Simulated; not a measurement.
# Si4Nb4Rh4, PBE: a self-consistent calculation at fixed positions

Program: an electronic-structure code (development build), plane waves with its own PAW datasets. The cell is a known structure type with other elements put in, then strained and with its atoms displaced. It was generated, and needn't be a real material.

## Input

Lengths are in Å, energies in eV and positions fractional. Keys for the starting density, mixing and convergence are left out.

```yaml
crystal:
  lattice:
    - [6.62782, 0.186161, -0.075651]
    - [0.110163, 3.742983, -0.047659]
    - [-0.085847, -0.091392, 7.200707]
  atoms:
    - { symbol: Si, position: [0.728924, 0.248656, 0.36818] }
    - { symbol: Si, position: [0.776676, 0.734644, 0.869548] }
    - { symbol: Si, position: [0.225643, 0.255455, 0.127636] }
    - { symbol: Si, position: [0.275495, 0.739924, 0.624118] }
    - { symbol: Nb, position: [0.979268, 0.240721, 0.670632] }
    - { symbol: Nb, position: [0.530362, 0.757436, 0.167847] }
    - { symbol: Nb, position: [0.474211, 0.238626, 0.829108] }
    - { symbol: Nb, position: [0.017208, 0.742565, 0.333563] }
    - { symbol: Rh, position: [0.352413, 0.258362, 0.433104] }
    - { symbol: Rh, position: [0.143109, 0.76246, 0.947023] }
    - { symbol: Rh, position: [0.847145, 0.247415, 0.061062] }
    - { symbol: Rh, position: [0.638367, 0.750028, 0.558888] }
kpoints:
  mp_grid: { grid: [3, 5, 3], shift: [0.5, 0.0, 0.0] }
magnetization:
  spin_polarized: false
scf:
  occupations: { method: fermi_dirac }
  lower_state_search: "off"
hamiltonian:
  pseudopotentials: { kind: paw }
  xc: pbe
basis:
  ecutwfc: 420
```

## Result

- Free energy: -46373.8477 eV per cell, -3864.4873 eV per atom (its zero depends on the PAW datasets)
- Energy extrapolated to zero smearing: -46373.7684 eV per cell
- Valence electrons: 136
- k-points at the start of the run: 23
- Spin: not polarised

Electrons near each atom are the smooth valence density's integral over a sphere (radii in Å: Si 1.40, Nb 1.40, Rh 1.40). The spheres may overlap, only waves up to 11 Å⁻¹ are summed, and the values aren't ionic charges.

| Atom | Electrons |
|---|---|
| Si 1 | 4.07 |
| Si 2 | 4.07 |
| Si 3 | 4.11 |
| Si 4 | 4.05 |
| Nb 5 | 11.29 |
| Nb 6 | 11.32 |
| Nb 7 | 11.29 |
| Nb 8 | 11.32 |
| Rh 9 | 16.68 |
| Rh 10 | 16.66 |
| Rh 11 | 16.70 |
| Rh 12 | 16.65 |

Long-wave Fourier components of the smooth valence density, as the integral over the cell of the density times exp(-iG·r), in electrons:

| h k l | d, Å | Re | Im |
|---|---|---|---|
| 0 0 1 | 7.198 | 0.28 | -1.29 |
| 1 0 0 | 6.618 | -0.49 | 0.57 |
| 1 0 -1 | 4.927 | 13.5 | 0.71 |
| 1 0 1 | 4.819 | 14.3 | 0.63 |
| 0 1 0 | 3.738 | 1.29 | -0.01 |
| 0 0 2 | 3.599 | 18.5 | -0.02 |
| 0 1 -1 | 3.351 | -3.13 | -1.39 |
| 1 1 0 | 3.337 | -0.19 | 0.07 |
| 2 0 0 | 3.309 | 11.4 | -0.68 |
| 0 1 1 | 3.284 | 6.89 | 1.02 |
| 1 0 -2 | 3.192 | -22.5 | -0.41 |
| 1 -1 0 | 3.178 | 0.63 | -0.03 |
| 1 0 2 | 3.132 | 23.0 | -0.22 |
| 1 1 -1 | 3.066 | 25.3 | -0.83 |

This state isn't known to be the ground state.
